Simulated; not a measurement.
# Al4Si4Na4, a composed functional: a self-consistent calculation at fixed positions

Program: an electronic-structure code (development build), plane waves with its own PAW datasets. The cell is a slab in vacuum. It was generated, and needn't be a real material.

## Input

Lengths are in Å, energies in eV and positions fractional. Keys for the starting density, mixing and convergence are left out.

```yaml
crystal:
  lattice:
    - [4.025149, 0.0, 0.0]
    - [0.030024, -4.001478, 0.0]
    - [0.0, 0.0, 29.45324696]
  atoms:
    - { symbol: Al, position: [0.29258, 0.751843, 0.37695861] }
    - { symbol: Al, position: [0.245573, 0.768089, 0.62419652] }
    - { symbol: Al, position: [0.818028, 0.247112, 0.38165492] }
    - { symbol: Al, position: [0.791442, 0.250148, 0.62210551] }
    - { symbol: Si, position: [0.293624, 0.191225, 0.43760832] }
    - { symbol: Si, position: [0.231172, 0.218382, 0.68698399] }
    - { symbol: Si, position: [0.802856, 0.746701, 0.32895168] }
    - { symbol: Si, position: [0.776566, 0.827389, 0.56674862] }
    - { symbol: Na, position: [0.233886, 0.251292, 0.28859297] }
    - { symbol: Na, position: [0.261048, 0.231073, 0.53807505] }
    - { symbol: Na, position: [0.744275, 0.752158, 0.47100802] }
    - { symbol: Na, position: [0.837236, 0.750624, 0.71140703] }
kpoints:
  mp_grid: { grid: [5, 5, 1], shift: [0.5, 0.5, 0.0] }
magnetization:
  spin_polarized: false
scf:
  occupations: { method: gaussian, width: 0.1729 }
  lower_state_search: "off"
hamiltonian:
  pseudopotentials: { kind: paw }
  xc: { exchange: { rpbe: 0.63, rpw86: 0.37 }, correlation: pbe }
efield:
  axis: 3
  dipole_correction: true
  amplitude: 0.142
basis:
  ecutwfc: 420
```

## Result

- Free energy: -10706.6245 eV per cell, -892.2187 eV per atom (its zero depends on the PAW datasets)
- Energy extrapolated to zero smearing: -10706.6235 eV per cell
- Valence electrons: 64
- k-points at the start of the run: 13
- Spin: not polarised

Electrons near each atom are the smooth valence density's integral over a sphere (radii in Å: Al 1.40, Si 1.40, Na 1.40). The spheres may overlap, only waves up to 11 Å⁻¹ are summed, and the values aren't ionic charges.

| Atom | Electrons |
|---|---|
| Al 1 | 2.27 |
| Al 2 | 2.14 |
| Al 3 | 2.23 |
| Al 4 | 2.20 |
| Si 5 | 3.33 |
| Si 6 | 3.21 |
| Si 7 | 3.47 |
| Si 8 | 3.42 |
| Na 9 | 8.25 |
| Na 10 | 8.40 |
| Na 11 | 8.37 |
| Na 12 | 8.37 |

Long-wave Fourier components of the smooth valence density, as its integral over the cell times exp(-iG·r), in electrons:

| h k l | d, Å | Re | Im |
|---|---|---|---|
| 0 0 1 | 29.453 | -41.0 | 0.81 |
| 0 0 2 | 14.727 | 1.41 | -0.58 |
| 0 0 3 | 9.818 | 9.05 | 0.08 |
| 0 0 4 | 7.363 | 9.54 | -0.66 |
| 0 0 5 | 5.891 | -19.0 | 1.83 |
| 0 0 6 | 4.909 | 2.65 | -1.77 |
| 0 0 7 | 4.208 | 14.8 | 0.04 |
| 1 0 0 | 4.025 | 5.11 | -1.12 |
| 0 1 0 | 4.002 | 3.24 | 0.03 |
| 1 0 1 | 3.988 | -8.93 | 3.03 |
| 1 0 -1 | 3.988 | 7.00 | -2.99 |
| 0 1 1 | 3.965 | -11.6 | 0.67 |
| 0 1 -1 | 3.965 | 5.98 | -1.08 |
| 1 0 2 | 3.883 | -5.16 | -0.10 |

This state isn't known to be the ground state.
